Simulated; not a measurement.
# Pd2NdAu3, PBE: a self-consistent calculation at fixed positions

Program: an electronic-structure code (development build), plane waves with its own PAW datasets. The cell is a known structure type with other elements put in, then strained and with its atoms displaced. It was generated, and needn't be a real material.

## Input

Lengths are in Å, energies in eV and positions fractional. Keys for the starting density, mixing and convergence are left out.

```yaml
crystal:
  lattice:
    - [5.905858, 0.015371, -0.015191]
    - [-2.939617, 5.054437, -0.059045]
    - [-0.011657, -0.059047, 4.465434]
  atoms:
    - { symbol: Pd, position: [0.381598, 0.655114, 0.973091] }
    - { symbol: Pd, position: [0.698001, 0.365518, 0.015523] }
    - { symbol: Nd, position: [0.975651, 0.012456, 0.99586] }
    - { symbol: Au, position: [0.55227, 0.978548, 0.556338] }
    - { symbol: Au, position: [0.502602, 0.446642, 0.525376] }
    - { symbol: Au, position: [0.975539, 0.476836, 0.505438] }
kpoints:
  mp_grid: { grid: [4, 4, 4], shift: [0.0, 0.5, 0.0] }
magnetization:
  spin_polarized: false
scf:
  occupations: { method: fermi_dirac }
  lower_state_search: "off"
hamiltonian:
  pseudopotentials: { kind: paw }
  xc: pbe
basis:
  ecutwfc: 420
```

## Result

- Free energy: -60724.6912 eV per cell, -10120.7819 eV per atom (its zero depends on the PAW datasets)
- Energy extrapolated to zero smearing: -60724.3044 eV per cell
- Valence electrons: 107
- k-points at the start of the run: 32
- Spin: not polarised

Electrons near each atom are the smooth valence density's integral over a sphere (radii in Å: Pd 1.40, Nd 1.40, Au 1.40). The spheres may overlap, only waves up to 11 Å⁻¹ are summed, and the values aren't ionic charges.

| Atom | Electrons |
|---|---|
| Pd 1 | 17.27 |
| Pd 2 | 17.33 |
| Nd 3 | 11.37 |
| Au 4 | 17.87 |
| Au 5 | 17.89 |
| Au 6 | 17.85 |

Long-wave Fourier components of the smooth valence density, as its integral over the cell times exp(-iG·r), in electrons:

| h k l | d, Å | Re | Im |
|---|---|---|---|
| 1 0 0 | 5.112 | -21.4 | 13.6 |
| 1 -1 0 | 5.090 | -15.1 | 5.77 |
| 0 1 0 | 5.061 | -23.6 | -4.97 |
| 0 0 1 | 4.464 | -5.63 | 9.45 |
| 1 0 -1 | 3.393 | 4.52 | 5.44 |
| 0 1 -1 | 3.393 | 7.37 | 2.87 |
| 1 -1 1 | 3.371 | 6.34 | 0.18 |
| 1 -1 -1 | 3.341 | 15.3 | 4.18 |
| 1 0 1 | 3.333 | 6.47 | -8.15 |
| 0 1 1 | 3.305 | 2.12 | 6.54 |
| 2 -1 0 | 2.953 | 12.0 | -12.9 |
| 1 1 0 | 2.936 | 16.5 | -4.15 |
| 1 -2 0 | 2.923 | 20.4 | 11.5 |
| 2 0 0 | 2.556 | 25.0 | 2.13 |

This state isn't known to be the ground state.
